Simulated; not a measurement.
# SbO6, PBE: a self-consistent calculation at fixed positions

Program: an electronic-structure code (development build), plane waves with its own PAW datasets. The system is an isolated atom, molecule or cluster in a periodic box.

## Input

Lengths are in Å, energies in eV and positions fractional. Keys for the starting density, mixing and convergence are left out.

```yaml
crystal:
  lattice:
    - [12.301773, 0.0, 0.0]
    - [0.0, 12.132772, 0.0]
    - [0.0, 0.0, 12.347982]
  atoms:
    - { symbol: Sb, position: [0.50366681, 0.496599386, 0.499729748], spin: 1.0 }
    - { symbol: O, position: [0.379104948, 0.523779037, 0.431226394], spin: 0.0 }
    - { symbol: O, position: [0.557215858, 0.615077214, 0.435769108], spin: 0.0 }
    - { symbol: O, position: [0.620895052, 0.479569009, 0.569592558], spin: 0.0 }
    - { symbol: O, position: [0.447166173, 0.384922786, 0.565329152], spin: 0.0 }
    - { symbol: O, position: [0.551432294, 0.415866082, 0.393065076], spin: 0.0 }
    - { symbol: O, position: [0.453243072, 0.589420144, 0.606934924], spin: 0.0 }
kpoints:
  mp_grid: { grid: [1, 1, 1], shift: [0.0, 0.0, 0.0] }
magnetization:
  spin_polarized: true
scf:
  occupations: { method: gaussian, width: 0.0543 }
hamiltonian:
  pseudopotentials: { kind: paw }
  xc: pbe
basis:
  ecutwfc: 420
```

## Result

- Free energy: -9862.6302 eV per cell, -1408.9472 eV per atom (its zero depends on the PAW datasets)
- Energy extrapolated to zero smearing: -9862.6302 eV per cell
- Valence electrons: 51
- k-points at the start of the run: 1
- Spin: collinear
- Total spin moment of the cell: about 1.0 μB

Electrons near each atom are the smooth valence density's integral over a sphere (radii in Å: Sb 1.40, O 0.95). The spheres may overlap, only waves up to 11 Å⁻¹ are summed, and the values aren't ionic charges. The spin moments are the program's own, from other spheres that don't overlap.

| Atom | Electrons | Spin moment, μB |
|---|---|---|
| Sb 1 | 16.78 | 0.04 |
| O 2 | 5.47 | -0.59 |
| O 3 | 5.49 | 0.09 |
| O 4 | 5.58 | 0.74 |
| O 5 | 5.55 | 0.64 |
| O 6 | 5.50 | 0.86 |
| O 7 | 5.38 | -0.99 |

Long-wave Fourier components of the smooth valence density, as its integral over the cell times exp(-iG·r), in electrons:

| h k l | d, Å | Re | Im |
|---|---|---|---|
| 0 0 1 | 12.348 | -45.0 | 0.02 |
| 1 0 0 | 12.302 | -45.1 | 0.66 |
| 0 1 0 | 12.133 | -44.8 | -0.01 |
| 1 0 1 | 8.715 | 40.2 | -0.67 |
| 1 0 -1 | 8.715 | 39.4 | -0.52 |
| 0 1 1 | 8.654 | 39.6 | 0.09 |
| 0 1 -1 | 8.654 | 39.7 | 0.00 |
| 1 1 0 | 8.638 | 39.8 | -0.56 |
| 1 -1 0 | 8.638 | 39.1 | -0.69 |
| 1 1 1 | 7.078 | -34.5 | 0.43 |
| 1 1 -1 | 7.078 | -35.5 | 0.48 |
| 1 -1 1 | 7.078 | -34.8 | 0.67 |
| 1 -1 -1 | 7.078 | -35.0 | 0.63 |
| 0 0 2 | 6.174 | 29.9 | -0.03 |

This state isn't known to be the ground state.
